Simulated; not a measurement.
# Ce2, r2SCAN: a self-consistent calculation at fixed positions

Program: an electronic-structure code (development build), plane waves with its own PAW datasets. The cell is strained, with displaced atoms. It was generated, and needn't be a real material.

## Input

Lengths are in Å, energies in eV and positions fractional. Keys for the starting density, mixing and convergence are left out.

```yaml
crystal:
  lattice:
    - [1.54208449, 2.97642835, -0.02724952]
    - [1.56183533, -2.98660133, 0.05364882]
    - [-0.04476106, 0.07064969, -5.15088075]
  atoms:
    - { symbol: Ce, position: [0.12044281, 0.89565297, 0.75268406] }
    - { symbol: Ce, position: [0.9024034, 0.115057, 0.2515114] }
kpoints:
  mp_grid: { grid: [7, 6, 4], shift: [0.5, 0.5, 0.5] }
magnetization:
  spin_polarized: false
scf:
  occupations: { method: fermi_dirac, width: 0.0314 }
  lower_state_search: standard
hamiltonian:
  pseudopotentials: { kind: paw }
  xc: r2scan
basis:
  ecutwfc: 500
```

## Result

- Free energy: -13179.2646 eV per cell, -6589.6323 eV per atom (its zero depends on the PAW datasets)
- Energy extrapolated to zero smearing: -13179.2578 eV per cell
- Valence electrons: 24
- k-points at the start of the run: 84
- Spin: not polarised

Electrons near each atom are the smooth valence density's integral over a sphere (radii in Å: Ce 1.40). The spheres may overlap, only waves up to 11 Å⁻¹ are summed, and the values aren't ionic charges.

| Atom | Electrons |
|---|---|
| Ce 1 | 9.77 |
| Ce 2 | 9.77 |

Long-wave Fourier components of the smooth valence density, as its integral over the cell times exp(-iG·r), in electrons:

| h k l | d, Å | Re | Im |
|---|---|---|---|
| 0 0 1 | 5.149 | 0.08 | 0.00 |
| 1 -1 0 | 2.981 | 1.83 | -0.07 |
| 0 1 0 | 2.760 | 6.02 | -0.20 |
| 1 0 0 | 2.746 | 5.95 | -0.43 |
| 1 -1 1 | 2.611 | 6.62 | -0.34 |
| 0 0 2 | 2.574 | -6.49 | 0.17 |
| 1 -1 -1 | 2.550 | -6.22 | 0.15 |
| 0 1 -1 | 2.461 | 3.74 | -0.08 |
| 1 0 -1 | 2.425 | -3.51 | 0.21 |
| 1 0 1 | 2.420 | 3.55 | -0.30 |
| 0 1 1 | 2.405 | -3.46 | 0.16 |
| 1 -1 2 | 1.975 | -0.46 | 0.03 |
| 1 -1 -2 | 1.923 | -0.41 | 0.00 |
| 0 1 -2 | 1.909 | -1.70 | 0.01 |

This state isn't known to be the ground state.
